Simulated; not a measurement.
# Pd3Ce, a composed functional: a self-consistent calculation at fixed positions

Program: an electronic-structure code (development build), plane waves with its own PAW datasets. The cell is a known structure type with other elements put in, at an estimated volume. It was generated, and needn't be a real material.

## Input

Lengths are in Å, energies in eV and positions fractional. Keys for the starting density, mixing and convergence are left out.

```yaml
crystal:
  lattice:
    - [4.313505, 0.0, 0.0]
    - [0.0, 4.313505, 0.0]
    - [0.0, 0.0, 4.313505]
  atoms:
    - { symbol: Pd, position: [0.0, 0.5, 0.5] }
    - { symbol: Pd, position: [0.5, 0.0, 0.5] }
    - { symbol: Pd, position: [0.5, 0.5, 0.0] }
    - { symbol: Ce, position: [0.0, 0.0, 0.0] }
kpoints:
  mp_grid: { grid: [4, 4, 4], shift: [0.5, 0.5, 0.5] }
magnetization:
  spin_polarized: false
scf:
  occupations: { method: fermi_dirac, width: 0.1413 }
  lower_state_search: "off"
hamiltonian:
  pseudopotentials: { kind: paw }
  xc: { exchange: rpw86, correlation: lyp }
basis:
  ecutwfc: 420
```

## Result

- Free energy: -27675.7213 eV per cell, -6918.9303 eV per atom (its zero depends on the PAW datasets)
- Energy extrapolated to zero smearing: -27675.5513 eV per cell
- Valence electrons: 66
- k-points at the start of the run: 4
- Spin: not polarised

Electrons near each atom are the smooth valence density's integral over a sphere (radii in Å: Pd 1.40, Ce 1.40). The spheres may overlap, only waves up to 11 Å⁻¹ are summed, and the values aren't ionic charges.

| Atom | Electrons |
|---|---|
| Pd 1 | 17.22 |
| Pd 2 | 17.22 |
| Pd 3 | 17.22 |
| Ce 4 | 9.35 |

Long-wave Fourier components of the smooth valence density, as its integral over the cell times exp(-iG·r), in electrons:

| h k l | d, Å | Re | Im |
|---|---|---|---|
| 0 0 1 | 4.314 | -7.27 | 0.00 |
| 0 1 0 | 4.314 | -7.27 | 0.00 |
| 1 0 0 | 4.314 | -7.27 | 0.00 |
| 0 1 1 | 3.050 | -7.14 | 0.00 |
| 0 1 -1 | 3.050 | -7.14 | 0.00 |
| 1 0 1 | 3.050 | -7.14 | 0.00 |
| 1 0 -1 | 3.050 | -7.14 | 0.00 |
| 1 1 0 | 3.050 | -7.14 | 0.00 |
| 1 -1 0 | 3.050 | -7.14 | 0.00 |
| 1 1 1 | 2.490 | 32.5 | 0.00 |
| 1 1 -1 | 2.490 | 32.5 | 0.00 |
| 1 -1 1 | 2.490 | 32.5 | 0.00 |
| 1 -1 -1 | 2.490 | 32.5 | 0.00 |
| 0 0 2 | 2.157 | 26.8 | 0.00 |

This state isn't known to be the ground state.
